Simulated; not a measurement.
# PrO3Ba, PBE +U with spin-orbit coupling: a self-consistent calculation at fixed positions

Program: an electronic-structure code (development build), plane waves with its own PAW datasets. The cell is a known structure type with other elements put in, at an estimated volume. It was generated, and needn't be a real material.

## Input

Lengths are in Å, energies in eV and positions fractional. Keys for the starting density, mixing and convergence are left out.

```yaml
crystal:
  lattice:
    - [4.56948082, 0.0, 0.0]
    - [0.0, 4.56948082, 0.0]
    - [0.0, 0.0, 4.56948082]
  atoms:
    - { symbol: Pr, position: [0.0, 0.0, 0.0] }
    - { symbol: O, position: [0.5, 0.0, 0.0] }
    - { symbol: O, position: [0.0, 0.5, 0.0] }
    - { symbol: O, position: [0.0, 0.0, 0.5] }
    - { symbol: Ba, position: [0.5, 0.5, 0.5] }
kpoints:
  mp_grid: { grid: [4, 4, 4], shift: [0.0, 0.0, 0.0] }
magnetization:
  noncollinear: true
  spin_orbit: true
scf:
  occupations: { method: fermi_dirac }
hamiltonian:
  pseudopotentials: { kind: paw_fr }
  xc: pbe
  hubbard:
    projectors: all-electron-ortho-atomic
    sites: [{ species: Pr, l: f, u_eff: 2.68 }]
    double_counting: amf
basis:
  ecutwfc: 420
```

## Result

- Free energy: -14605.5279 eV per cell, -2921.1056 eV per atom (its zero depends on the PAW datasets)
- Energy extrapolated to zero smearing: -14605.4624 eV per cell
- Valence electrons: 41
- k-points at the start of the run: 10
- Spin: spinor wavefunctions, with every site's spin moment under 0.01 μB

Electrons near each atom are the smooth valence density's integral over a sphere (radii in Å: Pr 1.40, O 0.95, Ba 1.40). The spheres may overlap, only waves up to 11 Å⁻¹ are summed, and the values aren't ionic charges.

| Atom | Electrons |
|---|---|
| Pr 1 | 10.58 |
| O 2 | 5.59 |
| O 3 | 5.59 |
| O 4 | 5.59 |
| Ba 5 | 7.27 |

Eigenvalues of the Hubbard occupation matrices (spin and orbital together):

- Pr 1 4f: 0.02 0.02 0.05 0.05 0.05 0.05 0.13 0.13 0.16 0.16 0.16 0.16 0.55 0.55

Long-wave Fourier components of the smooth valence density, as the integral over the cell of the density times exp(-iG·r), in electrons:

| h k l | d, Å | Re | Im |
|---|---|---|---|
| 0 0 1 | 4.569 | 8.18 | 0.00 |
| 0 1 0 | 4.569 | 8.18 | 0.00 |
| 1 0 0 | 4.569 | 8.18 | 0.00 |
| 0 1 1 | 3.231 | 5.26 | 0.00 |
| 0 1 -1 | 3.231 | 5.26 | 0.00 |
| 1 0 1 | 3.231 | 5.26 | 0.00 |
| 1 0 -1 | 3.231 | 5.26 | 0.00 |
| 1 1 0 | 3.231 | 5.26 | 0.00 |
| 1 -1 0 | 3.231 | 5.26 | 0.00 |
| 1 1 1 | 2.638 | -10.4 | 0.00 |
| 1 1 -1 | 2.638 | -10.4 | 0.00 |
| 1 -1 1 | 2.638 | -10.4 | 0.00 |
| 1 -1 -1 | 2.638 | -10.4 | 0.00 |
| 0 0 2 | 2.285 | 15.8 | 0.00 |

A later search on this cell and these settings reached a state 163 meV per atom lower, so the state above isn't the ground state. An open f shell has many self-consistent states, and a run often ends in a higher one.
